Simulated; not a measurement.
# O5Ba2YRu, r2SCAN: a self-consistent calculation at fixed positions

Program: an electronic-structure code (development build), plane waves with its own PAW datasets. The cell is a crystal's, with a point defect. It was generated, and needn't be a real material.

## Input

Lengths are in Å, energies in eV and positions fractional. Keys for the starting density, mixing and convergence are left out.

```yaml
crystal:
  lattice:
    - [-0.202528, 4.393293, 4.355913]
    - [4.071234, 0.03343, 4.119955]
    - [4.055695, 4.141796, 0.048969]
  atoms:
    - { symbol: O, position: [0.70454, 0.289918, 0.26798] }
    - { symbol: O, position: [0.245233, 0.780502, 0.278045] }
    - { symbol: O, position: [0.265079, 0.733787, 0.706479] }
    - { symbol: O, position: [0.291746, 0.240811, 0.729182] }
    - { symbol: O, position: [0.782669, 0.756206, 0.214064] }
    - { symbol: Ba, position: [0.250554, 0.325845, 0.222341] }
    - { symbol: Ba, position: [0.745539, 0.738821, 0.766861] }
    - { symbol: "Y", position: [0.002342, 0.050198, 0.978965] }
    - { symbol: Ru, position: [0.488934, 0.468794, 0.51479] }
kpoints:
  mp_grid: { grid: [4, 4, 4], shift: [0.5, 0.5, 0.0] }
magnetization:
  spin_polarized: false
scf:
  occupations: { method: fermi_dirac, width: 0.103 }
  lower_state_search: "off"
hamiltonian:
  pseudopotentials: { kind: paw }
  xc: r2scan
basis:
  ecutwfc: 500
```

## Result

- Free energy: -24528.9576 eV per cell, -2725.4397 eV per atom (its zero depends on the PAW datasets)
- Energy extrapolated to zero smearing: -24528.8525 eV per cell
- Valence electrons: 77
- k-points at the start of the run: 32
- Spin: not polarised

Electrons near each atom are the smooth valence density's integral over a sphere (radii in Å: O 0.95, Ba 1.40, Y 1.40, Ru 1.40). The spheres may overlap, only waves up to 11 Å⁻¹ are summed, and the values aren't ionic charges.

| Atom | Electrons |
|---|---|
| O 1 | 5.82 |
| O 2 | 5.63 |
| O 3 | 5.69 |
| O 4 | 5.86 |
| O 5 | 5.64 |
| Ba 6 | 7.39 |
| Ba 7 | 7.36 |
| Y 8 | 9.16 |
| Ru 9 | 16.08 |

Long-wave Fourier components of the smooth valence density, as its integral over the cell times exp(-iG·r), in electrons:

| h k l | d, Å | Re | Im |
|---|---|---|---|
| 1 0 0 | 5.125 | -7.41 | -6.72 |
| 1 1 1 | 4.806 | -7.13 | -9.15 |
| 0 1 0 | 4.759 | -8.66 | 1.56 |
| 0 0 1 | 4.737 | -5.72 | -3.37 |
| 1 0 1 | 4.240 | 23.9 | 1.96 |
| 1 1 0 | 4.204 | 13.4 | 4.61 |
| 0 1 1 | 4.158 | 13.8 | 1.71 |
| 2 1 1 | 3.088 | 17.4 | 5.80 |
| 1 -1 0 | 3.045 | 17.3 | -3.01 |
| 1 0 -1 | 3.020 | 9.11 | 5.16 |
| 1 1 2 | 2.897 | 17.3 | 1.42 |
| 1 2 1 | 2.896 | 5.11 | -3.37 |
| 0 1 -1 | 2.892 | 14.6 | -0.60 |
| 2 0 1 | 2.646 | -6.09 | 4.12 |

This state isn't known to be the ground state.
